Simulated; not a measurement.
# BeSe, a composed functional: a self-consistent calculation at fixed positions

Program: an electronic-structure code (development build), plane waves with its own PAW datasets. The cell is a known structure type with other elements put in, at an estimated volume. It was generated, and needn't be a real material.

## Input

Lengths are in Å, energies in eV and positions fractional. Keys for the starting density, mixing and convergence are left out.

```yaml
crystal:
  lattice:
    - [0.0, 2.627791, 2.627791]
    - [2.627791, 0.0, 2.627791]
    - [2.627791, 2.627791, 0.0]
  atoms:
    - { symbol: Be, position: [0.0, 0.0, 0.0] }
    - { symbol: Se, position: [0.25, 0.25, 0.25] }
kpoints:
  mp_grid: { grid: [6, 6, 6], shift: [0.0, 0.0, 0.0] }
magnetization:
  spin_polarized: false
scf:
  occupations: { method: fermi_dirac, width: 0.0581 }
  lower_state_search: "off"
hamiltonian:
  pseudopotentials: { kind: paw }
  xc:
    exchange: { pbe: { weight: 1.0, kappa: 1.177, mu: 0.1437 } }
    correlation: pbe
basis:
  ecutwfc: 420
```

## Result

- Free energy: -5523.1047 eV per cell, -2761.5523 eV per atom (its zero depends on the PAW datasets)
- Energy extrapolated to zero smearing: -5523.1047 eV per cell
- Valence electrons: 18
- k-points at the start of the run: 16
- Spin: not polarised

Electrons near each atom are the smooth valence density's integral over a sphere (radii in Å: Be 1.31, Se 1.40). The spheres may overlap, only waves up to 11 Å⁻¹ are summed, and the values aren't ionic charges.

| Atom | Electrons |
|---|---|
| Be 1 | 1.95 |
| Se 2 | 15.27 |

Long-wave Fourier components of the smooth valence density, as its integral over the cell times exp(-iG·r), in electrons:

| h k l | d, Å | Re | Im |
|---|---|---|---|
| 0 0 1 | 3.034 | 0.54 | -11.0 |
| 0 1 0 | 3.034 | 0.54 | -11.0 |
| 1 0 0 | 3.034 | 0.54 | -11.0 |
| 1 1 1 | 3.034 | 0.54 | 11.0 |
| 0 1 1 | 2.628 | -9.59 | 0.00 |
| 1 0 1 | 2.628 | -9.59 | 0.00 |
| 1 1 0 | 2.628 | -9.59 | 0.00 |
| 0 1 -1 | 1.858 | 7.18 | 0.00 |
| 1 0 -1 | 1.858 | 7.18 | 0.00 |
| 1 1 2 | 1.858 | 7.18 | 0.00 |
| 1 2 1 | 1.858 | 7.18 | 0.00 |
| 1 -1 0 | 1.858 | 7.18 | 0.00 |
| 2 1 1 | 1.858 | 7.18 | 0.00 |
| 0 1 2 | 1.585 | -0.11 | 5.95 |

This state isn't known to be the ground state.
